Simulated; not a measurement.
# Al4Tl8, a composed functional: a self-consistent calculation at fixed positions

Program: an electronic-structure code (development build), plane waves with its own PAW datasets. The cell is a known structure type with other elements put in, at an estimated volume. It was generated, and needn't be a real material.

## Input

Lengths are in Å, energies in eV and positions fractional. Keys for the starting density, mixing and convergence are left out.

```yaml
crystal:
  lattice:
    - [9.640312, 0.0, 0.0]
    - [0.0, 7.263074, 0.0]
    - [0.0, 0.0, 3.939638]
  atoms:
    - { symbol: Al, position: [0.841, 0.225, 0.25] }
    - { symbol: Al, position: [0.159, 0.775, 0.75] }
    - { symbol: Al, position: [0.341, 0.275, 0.75] }
    - { symbol: Al, position: [0.659, 0.725, 0.25] }
    - { symbol: Tl, position: [0.148, 0.081, 0.25] }
    - { symbol: Tl, position: [0.852, 0.919, 0.75] }
    - { symbol: Tl, position: [0.648, 0.419, 0.75] }
    - { symbol: Tl, position: [0.352, 0.581, 0.25] }
    - { symbol: Tl, position: [0.541, 0.122, 0.25] }
    - { symbol: Tl, position: [0.459, 0.878, 0.75] }
    - { symbol: Tl, position: [0.041, 0.378, 0.75] }
    - { symbol: Tl, position: [0.959, 0.622, 0.25] }
kpoints:
  mp_grid: { grid: [2, 3, 5], shift: [0.5, 0.5, 0.5] }
magnetization:
  spin_polarized: false
scf:
  occupations: { method: fermi_dirac, width: 0.0155 }
  lower_state_search: "off"
hamiltonian:
  pseudopotentials: { kind: paw }
  xc: { exchange: { pbe: 0.26, rpw86: 0.74 }, correlation: lyp }
basis:
  ecutwfc: 420
```

## Result

- Free energy: -94099.4004 eV per cell, -7841.6167 eV per atom (its zero depends on the PAW datasets)
- Energy extrapolated to zero smearing: -94099.3974 eV per cell
- Valence electrons: 116
- k-points at the start of the run: 6
- Spin: not polarised

Electrons near each atom are the smooth valence density's integral over a sphere (radii in Å: Al 1.40, Tl 1.40). The spheres may overlap, only waves up to 11 Å⁻¹ are summed, and the values aren't ionic charges.

| Atom | Electrons |
|---|---|
| Al 1 | 1.96 |
| Al 2 | 1.96 |
| Al 3 | 1.96 |
| Al 4 | 1.96 |
| Tl 5 | 11.39 |
| Tl 6 | 11.39 |
| Tl 7 | 11.39 |
| Tl 8 | 11.39 |
| Tl 9 | 11.51 |
| Tl 10 | 11.51 |
| Tl 11 | 11.51 |
| Tl 12 | 11.51 |

Long-wave Fourier components of the smooth valence density, as its integral over the cell times exp(-iG·r), in electrons:

| h k l | d, Å | Re | Im |
|---|---|---|---|
| 1 1 0 | 5.801 | -6.78 | 0.00 |
| 1 -1 0 | 5.801 | -6.78 | 0.00 |
| 2 0 0 | 4.820 | 20.5 | 0.00 |
| 2 1 0 | 4.016 | -24.5 | 0.00 |
| 2 -1 0 | 4.016 | 24.5 | 0.00 |
| 1 0 1 | 3.647 | -14.9 | 0.00 |
| 1 0 -1 | 3.647 | 14.9 | 0.00 |
| 0 2 0 | 3.631 | 15.0 | 0.00 |
| 1 2 0 | 3.398 | -12.5 | 0.00 |
| 1 -2 0 | 3.398 | 12.5 | 0.00 |
| 1 1 1 | 3.259 | 9.96 | 0.00 |
| 1 1 -1 | 3.259 | -9.96 | 0.00 |
| 1 -1 1 | 3.259 | -9.96 | 0.00 |
| 1 -1 -1 | 3.259 | 9.96 | 0.00 |

This state isn't known to be the ground state.
